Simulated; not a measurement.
# Ba2NiWO6, HSE06: a self-consistent calculation at fixed positions

Program: an electronic-structure code (development build), plane waves with its own PAW datasets. The cell is a known structure type with other elements put in, at an estimated volume. It was generated, and needn't be a real material.

## Input

Lengths are in Å, energies in eV and positions fractional. Keys for the starting density, mixing and convergence are left out.

```yaml
crystal:
  lattice:
    - [0.0, 4.030617, 4.030617]
    - [4.030617, 0.0, 4.030617]
    - [4.030617, 4.030617, 0.0]
  atoms:
    - { symbol: Ba, position: [0.25, 0.25, 0.25] }
    - { symbol: Ba, position: [0.75, 0.75, 0.75] }
    - { symbol: Ni, position: [0.0, 0.0, 0.0] }
    - { symbol: W, position: [0.5, 0.5, 0.5] }
    - { symbol: O, position: [0.7395, 0.2605, 0.2605] }
    - { symbol: O, position: [0.2605, 0.7395, 0.2605] }
    - { symbol: O, position: [0.2605, 0.7395, 0.7395] }
    - { symbol: O, position: [0.7395, 0.2605, 0.7395] }
    - { symbol: O, position: [0.2605, 0.2605, 0.7395] }
    - { symbol: O, position: [0.7395, 0.7395, 0.2605] }
kpoints:
  mp_grid: { grid: [2, 2, 2], shift: [0, 0, 0] }
magnetization:
  spin_polarized: false
scf:
  occupations: { method: fermi_dirac }
hamiltonian:
  pseudopotentials: { kind: paw }
  xc: hse06
basis:
  ecutwfc: 420
```

## Result

The hybrid ran on the mesh above. Its free energy and density were then corrected to a 4×4×4 mesh, by adding the change that a PBE run showed between the two meshes.

- Free energy: -31542.1999 eV per cell, -3154.2200 eV per atom (its zero depends on the PAW datasets)
- Valence electrons: 88
- k-points at the start of the run: 3
- Spin: not polarised

Electrons near each atom are the smooth valence density's integral over a sphere (radii in Å: Ba 1.40, Ni 1.38, W 1.40, O 0.95). The spheres may overlap, only waves up to 11 Å⁻¹ are summed, and the values aren't ionic charges.

| Atom | Electrons |
|---|---|
| Ba 1 | 7.37 |
| Ba 2 | 7.37 |
| Ni 3 | 17.52 |
| W 4 | 13.36 |
| O 5 | 5.77 |
| O 6 | 5.77 |
| O 7 | 5.77 |
| O 8 | 5.77 |
| O 9 | 5.77 |
| O 10 | 5.77 |

Long-wave Fourier components of the smooth valence density, as its integral over the cell times exp(-iG·r), in electrons:

| h k l | d, Å | Re | Im |
|---|---|---|---|
| 0 0 1 | 4.654 | 3.46 | 0.00 |
| 0 1 0 | 4.654 | 3.46 | 0.00 |
| 1 0 0 | 4.654 | 3.46 | 0.00 |
| 1 1 1 | 4.654 | 3.46 | 0.00 |
| 0 1 1 | 4.031 | 24.2 | 0.00 |
| 1 0 1 | 4.031 | 24.2 | 0.00 |
| 1 1 0 | 4.031 | 24.2 | 0.00 |
| 0 1 -1 | 2.850 | 17.4 | 0.00 |
| 1 0 -1 | 2.850 | 17.4 | 0.00 |
| 1 1 2 | 2.850 | 17.4 | 0.00 |
| 1 2 1 | 2.850 | 17.4 | 0.00 |
| 1 -1 0 | 2.850 | 17.4 | 0.00 |
| 2 1 1 | 2.850 | 17.4 | 0.00 |
| 0 1 2 | 2.431 | 7.22 | 0.00 |

This state isn't known to be the ground state.
